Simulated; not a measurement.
# SeH2Li2Pt2Y4, r2SCAN: a self-consistent calculation at fixed positions

Program: an electronic-structure code (development build), plane waves with its own PAW datasets. The cell is a stack of two films. It was generated, and needn't be a real material.

## Input

Lengths are in Å, energies in eV and positions fractional. Keys for the starting density, mixing and convergence are left out.

```yaml
crystal:
  lattice:
    - [4.659557, 0.031251, 0.063601]
    - [2.356843, 3.784633, -0.035422]
    - [0.175624, -0.214342, 12.320401]
  atoms:
    - { symbol: Se, position: [0.449898, 0.18389, 0.220618] }
    - { symbol: H, position: [0.434368, 0.185212, 0.025076] }
    - { symbol: H, position: [0.118293, 0.857627, 0.155947] }
    - { symbol: Li, position: [0.276548, 0.415594, 0.503431] }
    - { symbol: Li, position: [0.641113, 0.71869, 0.844068] }
    - { symbol: Pt, position: [0.606654, 0.757143, 0.333073] }
    - { symbol: Pt, position: [0.942968, 0.020639, 0.672817] }
    - { symbol: "Y", position: [0.629804, 0.6938, 0.585594] }
    - { symbol: "Y", position: [0.917353, 0.085162, 0.931178] }
    - { symbol: "Y", position: [0.977544, 0.058631, 0.434698] }
    - { symbol: "Y", position: [0.322174, 0.4047, 0.74917] }
kpoints:
  mp_grid: { grid: [5, 5, 2], shift: [0.5, 0.0, 0.5] }
magnetization:
  spin_polarized: false
scf:
  occupations: { method: gaussian, width: 0.0498 }
  lower_state_search: "off"
hamiltonian:
  pseudopotentials: { kind: paw }
  xc: r2scan
basis:
  ecutwfc: 500
```

## Result

- Free energy: -46430.6762 eV per cell, -4220.9706 eV per atom (its zero depends on the PAW datasets)
- Energy extrapolated to zero smearing: -46430.6708 eV per cell
- Valence electrons: 104
- k-points at the start of the run: 25
- Spin: not polarised

Electrons near each atom are the smooth valence density's integral over a sphere (radii in Å: Se 1.40, H 0.66, Li 1.40, Pt 1.40, Y 1.40). The spheres may overlap, only waves up to 11 Å⁻¹ are summed, and the values aren't ionic charges.

| Atom | Electrons |
|---|---|
| Se 1 | 15.10 |
| H 2 | 0.55 |
| H 3 | 0.48 |
| Li 4 | 3.04 |
| Li 5 | 3.01 |
| Pt 6 | 17.21 |
| Pt 7 | 17.33 |
| Y 8 | 9.17 |
| Y 9 | 8.77 |
| Y 10 | 9.03 |
| Y 11 | 9.23 |

Long-wave Fourier components of the smooth valence density, as its integral over the cell times exp(-iG·r), in electrons:

| h k l | d, Å | Re | Im |
|---|---|---|---|
| 0 0 1 | 12.311 | -22.8 | 2.40 |
| 0 0 2 | 6.155 | -21.2 | 1.74 |
| 0 0 3 | 4.104 | 15.8 | 9.38 |
| 1 1 0 | 3.988 | 3.37 | 2.43 |
| 1 0 0 | 3.936 | -6.89 | 10.9 |
| 1 1 1 | 3.800 | -5.49 | 32.2 |
| 1 0 1 | 3.796 | -0.70 | 17.7 |
| 1 1 -1 | 3.788 | 3.95 | -13.4 |
| 0 1 0 | 3.767 | 20.9 | -2.18 |
| 1 0 -1 | 3.704 | -0.37 | -30.5 |
| 0 1 -1 | 3.639 | -2.99 | -10.3 |
| 0 1 1 | 3.567 | -0.54 | -13.0 |
| 1 0 2 | 3.382 | 10.3 | 1.23 |
| 1 1 2 | 3.355 | 22.2 | -15.8 |

This state isn't known to be the ground state.
